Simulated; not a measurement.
# O6F2Be4B2, r2SCAN: a self-consistent calculation at fixed positions

Program: an electronic-structure code (development build), plane waves with its own PAW datasets. The cell is a slab in vacuum. It was generated, and needn't be a real material.

## Input

Lengths are in Å, energies in eV and positions fractional. Keys for the starting density, mixing and convergence are left out.

```yaml
crystal:
  lattice:
    - [8.814624, 0.0, 0.0]
    - [1.208864, 4.434788, 0.0]
    - [0.0, 0.0, 20.25783194]
  atoms:
    - { symbol: O, position: [0.299773, 0.437436, 0.55758517] }
    - { symbol: O, position: [0.812616, 0.350651, 0.5804092] }
    - { symbol: F, position: [0.062146, 0.895628, 0.56865009] }
    - { symbol: F, position: [0.533345, 0.168516, 0.46716249] }
    - { symbol: Be, position: [0.243678, 0.802017, 0.55176076] }
    - { symbol: Be, position: [0.354535, 0.233442, 0.48641985] }
    - { symbol: Be, position: [0.878393, 0.011602, 0.57290607] }
    - { symbol: Be, position: [0.695343, 0.074266, 0.45812257] }
    - { symbol: B, position: [0.2426, 0.82449, 0.4243496] }
    - { symbol: B, position: [0.794038, 0.522103, 0.51694893] }
    - { symbol: O, position: [0.807959, 0.814433, 0.52245057] }
    - { symbol: O, position: [0.77648, 0.356392, 0.46267862] }
    - { symbol: O, position: [0.25698, 0.491916, 0.41959081] }
    - { symbol: O, position: [0.275903, 0.922597, 0.48380284] }
kpoints:
  mp_grid: { grid: [2, 4, 1], shift: [0.5, 0.0, 0.0] }
magnetization:
  spin_polarized: false
scf:
  occupations: { method: fermi_dirac }
  lower_state_search: "off"
hamiltonian:
  pseudopotentials: { kind: paw }
  xc: r2scan
efield:
  axis: 3
  dipole_correction: true
basis:
  ecutwfc: 500
```

## Result

- Free energy: -5724.6607 eV per cell, -408.9043 eV per atom (its zero depends on the PAW datasets)
- Energy extrapolated to zero smearing: -5724.6153 eV per cell
- Valence electrons: 64
- k-points at the start of the run: 4
- Spin: not polarised

Electrons near each atom are the smooth valence density's integral over a sphere (radii in Å: O 0.95, F 0.96, Be 1.31, B 1.15). The spheres may overlap, only waves up to 11 Å⁻¹ are summed, and the values aren't ionic charges.

| Atom | Electrons |
|---|---|
| O 1 | 5.65 |
| O 2 | 5.85 |
| F 3 | 6.83 |
| F 4 | 6.88 |
| Be 5 | 4.04 |
| Be 6 | 3.48 |
| Be 7 | 4.33 |
| Be 8 | 4.25 |
| B 9 | 3.74 |
| B 10 | 4.84 |
| O 11 | 5.95 |
| O 12 | 5.91 |
| O 13 | 5.65 |
| O 14 | 5.99 |

Long-wave Fourier components of the smooth valence density, as the integral over the cell of the density times exp(-iG·r), in electrons:

| h k l | d, Å | Re | Im |
|---|---|---|---|
| 0 0 1 | 20.258 | -59.7 | 2.32 |
| 0 0 2 | 10.129 | 47.9 | -3.96 |
| 1 0 0 | 8.504 | 2.56 | -2.02 |
| 1 0 1 | 7.841 | -5.11 | 6.74 |
| 1 0 -1 | 7.841 | 1.45 | -4.04 |
| 0 0 3 | 6.753 | -31.8 | 4.41 |
| 1 0 2 | 6.513 | 5.08 | -9.27 |
| 1 0 -2 | 6.513 | -5.34 | 10.1 |
| 1 0 3 | 5.288 | -2.36 | 9.45 |
| 1 0 -3 | 5.288 | 7.74 | -14.9 |
| 0 0 4 | 5.064 | 15.1 | -3.43 |
| 1 1 0 | 4.440 | 9.94 | 7.90 |
| 0 1 0 | 4.435 | -1.71 | -4.27 |
| 1 0 4 | 4.351 | -2.13 | -7.74 |

This state isn't known to be the ground state.
